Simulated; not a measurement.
# EuCo2Al9, a composed functional: a self-consistent calculation at fixed positions

Program: an electronic-structure code (development build), plane waves with its own PAW datasets. The cell is strained, with displaced atoms. It was generated, and needn't be a real material.

## Input

Lengths are in Å, energies in eV and positions fractional. Keys for the starting density, mixing and convergence are left out.

```yaml
crystal:
  lattice:
    - [7.961553, 0.013451, 0.037003]
    - [-3.969128, 6.852458, -0.050624]
    - [0.018339, -0.018383, 3.950854]
  atoms:
    - { symbol: Eu, position: [0.995144, 0.980456, 0.939707] }
    - { symbol: Co, position: [0.312236, 0.647245, 0.044902] }
    - { symbol: Co, position: [0.62762, 0.359097, 0.994905] }
    - { symbol: Al, position: [0.518067, 0.964874, 0.985784] }
    - { symbol: Al, position: [0.529743, 0.542499, 0.062374] }
    - { symbol: Al, position: [0.992922, 0.48149, 0.949548] }
    - { symbol: Al, position: [0.209095, 0.434665, 0.450339] }
    - { symbol: Al, position: [0.785898, 0.235221, 0.550719] }
    - { symbol: Al, position: [0.518736, 0.797232, 0.472891] }
    - { symbol: Al, position: [0.802605, 0.617687, 0.510918] }
    - { symbol: Al, position: [0.238412, 0.83682, 0.489648] }
    - { symbol: Al, position: [0.488176, 0.241133, 0.504492] }
kpoints:
  mp_grid: { grid: [3, 3, 5], shift: [0.0, 0.0, 0.0] }
magnetization:
  spin_polarized: false
scf:
  occupations: { method: fermi_dirac, width: 0.0121 }
  lower_state_search: standard
hamiltonian:
  pseudopotentials: { kind: paw }
  xc: { exchange: r2scan, correlation: pbesol }
basis:
  ecutwfc: 500
```

## Result

- Free energy: -23936.3589 eV per cell, -1994.6966 eV per atom (its zero depends on the PAW datasets)
- Energy extrapolated to zero smearing: -23936.3575 eV per cell
- Valence electrons: 78
- k-points at the start of the run: 23
- Spin: not polarised

Electrons near each atom are the smooth valence density's integral over a sphere (radii in Å: Eu 1.40, Co 1.39, Al 1.40). The spheres may overlap, only waves up to 11 Å⁻¹ are summed, and the values aren't ionic charges.

| Atom | Electrons |
|---|---|
| Eu 1 | 14.65 |
| Co 2 | 17.51 |
| Co 3 | 17.32 |
| Al 4 | 2.46 |
| Al 5 | 2.83 |
| Al 6 | 2.33 |
| Al 7 | 2.27 |
| Al 8 | 2.23 |
| Al 9 | 2.61 |
| Al 10 | 2.11 |
| Al 11 | 2.17 |
| Al 12 | 2.48 |

Long-wave Fourier components of the smooth valence density, as its integral over the cell times exp(-iG·r), in electrons:

| h k l | d, Å | Re | Im |
|---|---|---|---|
| 1 0 0 | 6.896 | -7.18 | -2.14 |
| 1 -1 0 | 6.875 | -0.43 | -2.93 |
| 0 1 0 | 6.859 | -8.87 | 3.21 |
| 2 -1 0 | 3.981 | 37.1 | 9.83 |
| 1 1 0 | 3.971 | 38.3 | 5.55 |
| 1 -2 0 | 3.959 | 35.9 | 2.96 |
| 0 0 1 | 3.951 | 35.2 | 0.73 |
| 2 0 0 | 3.448 | 1.80 | -3.51 |
| 1 -1 1 | 3.444 | 6.47 | 2.42 |
| 2 -2 0 | 3.438 | -9.03 | -11.9 |
| 0 1 -1 | 3.437 | -10.3 | -5.02 |
| 1 0 1 | 3.433 | -9.04 | 4.03 |
| 0 2 0 | 3.429 | 4.08 | 3.86 |
| 1 0 -1 | 3.423 | 0.10 | -7.57 |

This state isn't known to be the ground state.
